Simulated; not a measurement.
# TaCuN2, PBE: a self-consistent calculation at fixed positions

Program: an electronic-structure code (development build), plane waves with its own PAW datasets. The cell matches entry 4030363 of the Crystallography Open Database, at 1.047 times its volume per atom.

## Input

Lengths are in Å, energies in eV and positions fractional. Keys for the starting density, mixing and convergence are left out.

```yaml
crystal:
  lattice:
    - [3.184325, 0.0, 0.0]
    - [-1.592162, 2.75771, 0.0]
    - [0.0, -1.83847, 5.902241]
  atoms:
    - { symbol: Ta, position: [0.5, 0.0, 0.5] }
    - { symbol: Cu, position: [0.0, 0.0, 0.0] }
    - { symbol: "N", position: [0.119, 0.238, 0.357] }
    - { symbol: "N", position: [0.881, 0.762, 0.643] }
kpoints:
  mp_grid: { grid: [7, 7, 3], shift: [0.0, 0.0, 0.5] }
magnetization:
  spin_polarized: false
scf:
  occupations: { method: fermi_dirac }
  lower_state_search: "off"
hamiltonian:
  pseudopotentials: { kind: paw }
  xc: pbe
basis:
  ecutwfc: 420
```

## Result

- Free energy: -17326.2613 eV per cell, -4331.5653 eV per atom (its zero depends on the PAW datasets)
- Energy extrapolated to zero smearing: -17326.2611 eV per cell
- Valence electrons: 42
- k-points at the start of the run: 44
- Spin: not polarised

Electrons near each atom are the smooth valence density's integral over a sphere (radii in Å: Ta 1.40, Cu 1.40, N 1.02). The spheres may overlap, only waves up to 11 Å⁻¹ are summed, and the values aren't ionic charges.

| Atom | Electrons |
|---|---|
| Ta 1 | 11.94 |
| Cu 2 | 18.33 |
| N 3 | 5.15 |
| N 4 | 5.15 |

Long-wave Fourier components of the smooth valence density, as its integral over the cell times exp(-iG·r), in electrons:

| h k l | d, Å | Re | Im |
|---|---|---|---|
| 0 0 1 | 5.902 | 1.30 | 0.00 |
| 0 0 2 | 2.951 | 19.3 | 0.00 |
| 1 0 0 | 2.725 | 12.9 | 0.00 |
| 0 1 -1 | 2.725 | 12.9 | 0.00 |
| 1 -1 0 | 2.725 | 12.9 | 0.00 |
| 0 1 0 | 2.633 | 19.5 | 0.00 |
| 1 0 -1 | 2.633 | 19.5 | 0.00 |
| 1 -1 1 | 2.633 | 19.5 | 0.00 |
| 1 0 1 | 2.341 | 12.1 | 0.00 |
| 0 1 -2 | 2.341 | 12.1 | 0.00 |
| 1 -1 -1 | 2.341 | 12.1 | 0.00 |
| 0 1 1 | 2.176 | 4.00 | 0.00 |
| 1 0 -2 | 2.176 | 4.00 | 0.00 |
| 1 -1 2 | 2.176 | 4.00 | 0.00 |

This state isn't known to be the ground state.
